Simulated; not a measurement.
# SrGe2Au2, a composed functional: a self-consistent calculation at fixed positions

Program: an electronic-structure code (development build), plane waves with its own PAW datasets. The cell is strained, with displaced atoms. It was generated, and needn't be a real material.

## Input

Lengths are in Å, energies in eV and positions fractional. Keys for the starting density, mixing and convergence are left out.

```yaml
crystal:
  lattice:
    - [-0.000788, 4.676681, -0.015742]
    - [4.578683, -0.000788, 0.086993]
    - [2.189127, 2.356009, -4.948251]
  atoms:
    - { symbol: Sr, position: [0.04871, 0.950745, 0.980427] }
    - { symbol: Ge, position: [0.345559, 0.374909, 0.257366] }
    - { symbol: Ge, position: [0.60538, 0.672244, 0.723476] }
    - { symbol: Au, position: [0.717001, 0.245988, 0.608205] }
    - { symbol: Au, position: [0.267547, 0.80272, 0.469288] }
kpoints:
  mp_grid: { grid: [4, 4, 4], shift: [0.0, 0.0, 0.5] }
magnetization:
  spin_polarized: false
scf:
  occupations: { method: fermi_dirac, width: 0.021 }
  lower_state_search: "off"
hamiltonian:
  pseudopotentials: { kind: paw }
  xc: { exchange: { rpbe: 0.77, rpw86: 0.23 }, correlation: pbe }
basis:
  ecutwfc: 420
```

## Result

- Free energy: -38529.2744 eV per cell, -7705.8549 eV per atom (its zero depends on the PAW datasets)
- Energy extrapolated to zero smearing: -38529.2728 eV per cell
- Valence electrons: 76
- k-points at the start of the run: 32
- Spin: not polarised

Electrons near each atom are the smooth valence density's integral over a sphere (radii in Å: Sr 1.40, Ge 1.40, Au 1.40). The spheres may overlap, only waves up to 11 Å⁻¹ are summed, and the values aren't ionic charges.

| Atom | Electrons |
|---|---|
| Sr 1 | 8.11 |
| Ge 2 | 12.99 |
| Ge 3 | 13.35 |
| Au 4 | 18.09 |
| Au 5 | 18.02 |

Long-wave Fourier components of the smooth valence density, as its integral over the cell times exp(-iG·r), in electrons:

| h k l | d, Å | Re | Im |
|---|---|---|---|
| 0 0 1 | 4.981 | -23.1 | 7.64 |
| 1 0 1 | 4.245 | -16.1 | -2.75 |
| 1 0 0 | 4.222 | -14.0 | -4.57 |
| 0 1 0 | 4.221 | -2.05 | 3.15 |
| 0 1 1 | 4.098 | -3.93 | 1.26 |
| 1 -1 0 | 3.271 | -1.36 | -2.01 |
| 1 1 1 | 3.271 | 1.65 | 10.6 |
| 1 -1 1 | 2.776 | 19.4 | -4.21 |
| 1 1 0 | 2.763 | 21.2 | -2.17 |
| 0 1 -1 | 2.739 | 7.09 | -3.61 |
| 1 0 2 | 2.716 | 31.0 | -2.14 |
| 1 1 2 | 2.705 | 18.4 | -9.24 |
| 1 0 -1 | 2.699 | 29.3 | 3.11 |
| 1 -1 -1 | 2.694 | 20.5 | 5.71 |

This state isn't known to be the ground state.
